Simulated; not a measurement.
# GeTi3, LDA with spin-orbit coupling: a self-consistent calculation at fixed positions

Program: an electronic-structure code (development build), plane waves with its own PAW datasets. The cell is a known structure type with other elements put in, at an estimated volume. It was generated, and needn't be a real material.

## Input

Lengths are in Å, energies in eV and positions fractional. Keys for the starting density, mixing and convergence are left out.

```yaml
crystal:
  lattice:
    - [4.12111278, 0.0, 0.0]
    - [0.0, 4.12111278, 0.0]
    - [0.0, 0.0, 4.12111278]
  atoms:
    - { symbol: Ge, position: [0.0, 0.0, 0.0] }
    - { symbol: Ti, position: [0.0, 0.5, 0.5], spin: 1, spin_axis: [0.0, 0.0, 1.0] }
    - { symbol: Ti, position: [0.5, 0.0, 0.5], spin: 1, spin_axis: [0.0, 0.0, 1.0] }
    - { symbol: Ti, position: [0.5, 0.5, 0.0], spin: 1, spin_axis: [0.0, 0.0, 1.0] }
kpoints:
  mp_grid: { grid: [5, 5, 5], shift: [0.5, 0.5, 0.5] }
magnetization:
  noncollinear: true
  spin_orbit: true
scf:
  occupations: { method: methfessel_paxton, width: 0.0305 }
hamiltonian:
  pseudopotentials: { kind: paw_fr }
  xc: lda
basis:
  ecutwfc: 420
```

## Result

- Free energy: -11568.2188 eV per cell, -2892.0547 eV per atom (its zero depends on the PAW datasets)
- Energy extrapolated to zero smearing: -11568.2189 eV per cell
- Valence electrons: 50
- k-points at the start of the run: 18
- Spin: spinor wavefunctions
- Total spin moment of the cell: about (0.0, 0.0, 0.1) μB

Electrons near each atom are the smooth valence density's integral over a sphere (radii in Å: Ge 1.40, Ti 1.40). The spheres may overlap, only waves up to 11 Å⁻¹ are summed, and the values aren't ionic charges. The spin moments are the program's own, under a smooth weight round each atom that overlaps its neighbours', so an atom can show some of a neighbour's spin and they needn't add up to the total.

| Atom | Electrons | Spin moment (x, y, z), μB |
|---|---|---|
| Ge 1 | 13.06 | 0.00, 0.00, 0.00 |
| Ti 2 | 10.90 | 0.00, 0.00, 0.02 |
| Ti 3 | 10.90 | 0.00, 0.00, 0.02 |
| Ti 4 | 10.90 | 0.00, 0.00, 0.02 |

Long-wave Fourier components of the smooth valence density, as the integral over the cell of the density times exp(-iG·r), in electrons:

| h k l | d, Å | Re | Im |
|---|---|---|---|
| 0 0 1 | 4.121 | 2.22 | 0.00 |
| 0 1 0 | 4.121 | 2.22 | 0.00 |
| 1 0 0 | 4.121 | 2.22 | 0.00 |
| 0 1 1 | 2.914 | 2.52 | 0.00 |
| 0 1 -1 | 2.914 | 2.52 | 0.00 |
| 1 0 1 | 2.914 | 2.52 | 0.00 |
| 1 0 -1 | 2.914 | 2.52 | 0.00 |
| 1 1 0 | 2.914 | 2.52 | 0.00 |
| 1 -1 0 | 2.914 | 2.52 | 0.00 |
| 1 1 1 | 2.379 | 25.9 | 0.00 |
| 1 1 -1 | 2.379 | 25.9 | 0.00 |
| 1 -1 1 | 2.379 | 25.9 | 0.00 |
| 1 -1 -1 | 2.379 | 25.9 | 0.00 |
| 0 0 2 | 2.061 | 22.4 | 0.00 |

This state isn't known to be the ground state.
